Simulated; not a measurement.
# Cu2Bi2Ba2, BLYP: a self-consistent calculation at fixed positions

Program: an electronic-structure code (development build), plane waves with its own PAW datasets. The cell is disordered. It was generated, and needn't be a real material.

## Input

Lengths are in Å, energies in eV and positions fractional. Keys for the starting density, mixing and convergence are left out.

```yaml
crystal:
  lattice:
    - [5.462344, 1.106643, 0.724249]
    - [0.05482, 6.178291, -0.255297]
    - [-0.857924, 0.7267, 5.332956]
  atoms:
    - { symbol: Cu, position: [0.962815, 0.682136, 0.345536] }
    - { symbol: Cu, position: [0.770036, 0.347117, 0.20394] }
    - { symbol: Bi, position: [0.285065, 0.433087, 0.038419] }
    - { symbol: Bi, position: [0.260499, 0.298478, 0.556525] }
    - { symbol: Ba, position: [0.415303, 0.894149, 0.20772] }
    - { symbol: Ba, position: [0.818191, 0.047379, 0.723342] }
kpoints:
  mp_grid: { grid: [3, 3, 4], shift: [0.0, 0.0, 0.0] }
magnetization:
  spin_polarized: false
scf:
  occupations: { method: fermi_dirac }
  lower_state_search: "off"
hamiltonian:
  pseudopotentials: { kind: paw }
  xc: blyp
basis:
  ecutwfc: 420
```

## Result

- Free energy: -50055.0806 eV per cell, -8342.5134 eV per atom (its zero depends on the PAW datasets)
- Energy extrapolated to zero smearing: -50055.0502 eV per cell
- Valence electrons: 88
- k-points at the start of the run: 19
- Spin: not polarised

Electrons near each atom are the smooth valence density's integral over a sphere (radii in Å: Cu 1.40, Bi 1.40, Ba 1.40). The spheres may overlap, only waves up to 11 Å⁻¹ are summed, and the values aren't ionic charges.

| Atom | Electrons |
|---|---|
| Cu 1 | 18.43 |
| Cu 2 | 18.29 |
| Bi 3 | 13.05 |
| Bi 4 | 13.10 |
| Ba 5 | 7.45 |
| Ba 6 | 7.44 |

Long-wave Fourier components of the smooth valence density, as the integral over the cell of the density times exp(-iG·r), in electrons:

| h k l | d, Å | Re | Im |
|---|---|---|---|
| 0 1 0 | 6.032 | -19.9 | -13.2 |
| 1 0 0 | 5.506 | 12.7 | 0.18 |
| 0 0 1 | 5.426 | -3.86 | -29.7 |
| 1 1 0 | 4.547 | -8.57 | 15.9 |
| 0 1 1 | 4.236 | 1.84 | 10.9 |
| 1 0 -1 | 3.903 | -24.0 | 9.22 |
| 0 1 -1 | 3.859 | -11.1 | -22.2 |
| 1 0 1 | 3.828 | 1.47 | -7.46 |
| 1 -1 0 | 3.712 | -5.86 | -7.74 |
| 1 1 1 | 3.582 | 8.08 | -7.19 |
| 1 1 -1 | 3.395 | 19.6 | -4.44 |
| 1 -1 -1 | 3.170 | 15.0 | -10.1 |
| 0 2 0 | 3.016 | -12.3 | 14.4 |
| 1 -1 1 | 2.968 | -25.9 | 29.8 |

This state isn't known to be the ground state.
